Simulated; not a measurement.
# MoO6CoSr2, PBE +U: a self-consistent calculation at fixed positions

Program: an electronic-structure code (development build), plane waves with its own PAW datasets. The cell is strained, with displaced atoms. It was generated, and needn't be a real material.

## Input

Lengths are in Å, energies in eV and positions fractional. Keys for the starting density, mixing and convergence are left out.

```yaml
crystal:
  lattice:
    - [0.028693, 3.894886, 3.999454]
    - [3.925427, -0.007746, 4.035893]
    - [3.828385, 3.834283, 0.089296]
  atoms:
    - { symbol: Mo, position: [0.006137, 0.996615, 0.99819], spin: 2.0 }
    - { symbol: O, position: [0.751509, 0.245036, 0.256476] }
    - { symbol: O, position: [0.24723, 0.750459, 0.244076] }
    - { symbol: O, position: [0.256185, 0.750417, 0.74197] }
    - { symbol: O, position: [0.749357, 0.250102, 0.745231] }
    - { symbol: O, position: [0.2617, 0.246136, 0.740794] }
    - { symbol: O, position: [0.743563, 0.751814, 0.245034] }
    - { symbol: Co, position: [0.499861, 0.506949, 0.496453], spin: 3.0 }
    - { symbol: Sr, position: [0.240723, 0.258866, 0.248605] }
    - { symbol: Sr, position: [0.748119, 0.75614, 0.747639] }
kpoints:
  mp_grid: { grid: [4, 4, 4], shift: [0.0, 0.5, 0.5] }
magnetization:
  spin_polarized: true
scf:
  occupations: { method: fermi_dirac }
hamiltonian:
  pseudopotentials: { kind: paw }
  xc: pbe
  hubbard:
    sites: [{ species: Co, l: d, u_eff: 4.22 }]
    projectors: all-electron-ortho-atomic
basis:
  ecutwfc: 420
```

## Result

- Free energy: -20580.3921 eV per cell, -2058.0392 eV per atom (its zero depends on the PAW datasets)
- Energy extrapolated to zero smearing: -20580.3870 eV per cell
- Valence electrons: 87
- k-points at the start of the run: 32
- Spin: collinear
- Total spin moment of the cell: about 3.0 μB

Electrons near each atom are the smooth valence density's integral over a sphere (radii in Å: Mo 1.40, O 0.95, Co 1.39, Sr 1.40). The spheres may overlap, only waves up to 11 Å⁻¹ are summed, and the values aren't ionic charges. The spin moments are the program's own, from other spheres that don't overlap.

| Atom | Electrons | Spin moment, μB |
|---|---|---|
| Mo 1 | 13.49 | 0.03 |
| O 2 | 5.74 | 0.04 |
| O 3 | 5.77 | 0.04 |
| O 4 | 5.76 | 0.04 |
| O 5 | 5.74 | 0.05 |
| O 6 | 5.71 | 0.04 |
| O 7 | 5.72 | 0.04 |
| Co 8 | 17.52 | 2.47 |
| Sr 9 | 8.05 | 0.00 |
| Sr 10 | 8.05 | 0.00 |

Eigenvalues of the Hubbard occupation matrices (spin up; spin down):

- Co 8 3d: 0.98 0.98 0.98 0.98 0.99; 0.07 0.16 0.17 0.95 0.95

Long-wave Fourier components of the smooth valence density, as the integral over the cell of the density times exp(-iG·r), in electrons:

| h k l | d, Å | Re | Im |
|---|---|---|---|
| 0 1 0 | 4.558 | -3.97 | 0.83 |
| 1 1 1 | 4.544 | -4.76 | 0.26 |
| 1 0 0 | 4.502 | -4.67 | -0.34 |
| 0 0 1 | 4.409 | -4.94 | -0.19 |
| 1 1 0 | 3.971 | 21.4 | -0.52 |
| 1 0 1 | 3.868 | 21.4 | -0.86 |
| 0 1 1 | 3.861 | 21.3 | 1.09 |
| 1 2 1 | 2.814 | 18.9 | -1.17 |
| 2 1 1 | 2.790 | 18.8 | -1.12 |
| 1 -1 0 | 2.757 | 18.5 | 0.83 |
| 0 1 -1 | 2.752 | 18.4 | -0.50 |
| 1 0 -1 | 2.724 | 18.3 | 0.17 |
| 1 1 2 | 2.708 | 18.3 | 0.17 |
| 2 2 1 | 2.409 | -4.33 | 0.57 |

This state isn't known to be the ground state.
